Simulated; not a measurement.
# DyAs, a composed functional: a self-consistent calculation at fixed positions

Program: an electronic-structure code (development build), plane waves with its own PAW datasets. The cell matches entry 9008623 of the Crystallography Open Database, at 0.977 times its volume per atom.

## Input

Lengths are in Å, energies in eV and positions fractional. Keys for the starting density, mixing and convergence are left out.

```yaml
crystal:
  lattice:
    - [0.0, 2.867563, 2.867563]
    - [2.867563, 0.0, 2.867563]
    - [2.867563, 2.867563, 0.0]
  atoms:
    - { symbol: Dy, position: [0.0, 0.0, 0.0] }
    - { symbol: As, position: [0.5, 0.5, 0.5] }
kpoints:
  mp_grid: { grid: [5, 5, 5], shift: [0.0, 0.0, 0.0] }
magnetization:
  spin_polarized: false
scf:
  occupations: { method: fermi_dirac }
  lower_state_search: standard
hamiltonian:
  pseudopotentials: { kind: paw }
  xc: { exchange: r2scan, correlation: pbe }
basis:
  ecutwfc: 500
```

## Result

- Free energy: -15479.3617 eV per cell, -7739.6808 eV per atom (its zero depends on the PAW datasets)
- Energy extrapolated to zero smearing: -15479.2323 eV per cell
- Valence electrons: 35
- k-points at the start of the run: 63 (the crystal's symmetry wasn't imposed)
- Spin: not polarised

Electrons near each atom are the smooth valence density's integral over a sphere (radii in Å: Dy 1.40, As 1.40). The spheres may overlap, only waves up to 11 Å⁻¹ are summed, and the values aren't ionic charges.

| Atom | Electrons |
|---|---|
| Dy 1 | 17.77 |
| As 2 | 14.34 |

Long-wave Fourier components of the smooth valence density, as its integral over the cell times exp(-iG·r), in electrons:

| h k l | d, Å | Re | Im |
|---|---|---|---|
| 1 1 1 | 3.311 | 2.59 | 0.00 |
| 0 0 1 | 3.311 | 2.59 | 0.00 |
| 0 1 0 | 3.311 | 2.60 | 0.00 |
| 1 0 0 | 3.311 | 2.59 | 0.00 |
| 0 1 1 | 2.868 | 22.0 | 0.00 |
| 1 0 1 | 2.868 | 22.0 | 0.00 |
| 1 1 0 | 2.868 | 22.0 | 0.00 |
| 1 1 2 | 2.028 | 15.9 | 0.00 |
| 1 2 1 | 2.028 | 15.9 | 0.00 |
| 1 -1 0 | 2.028 | 15.9 | 0.00 |
| 2 1 1 | 2.028 | 15.9 | 0.00 |
| 0 1 -1 | 2.028 | 15.9 | 0.00 |
| 1 0 -1 | 2.028 | 15.9 | 0.00 |
| 0 2 1 | 1.729 | 1.06 | 0.00 |

This state isn't known to be the ground state.
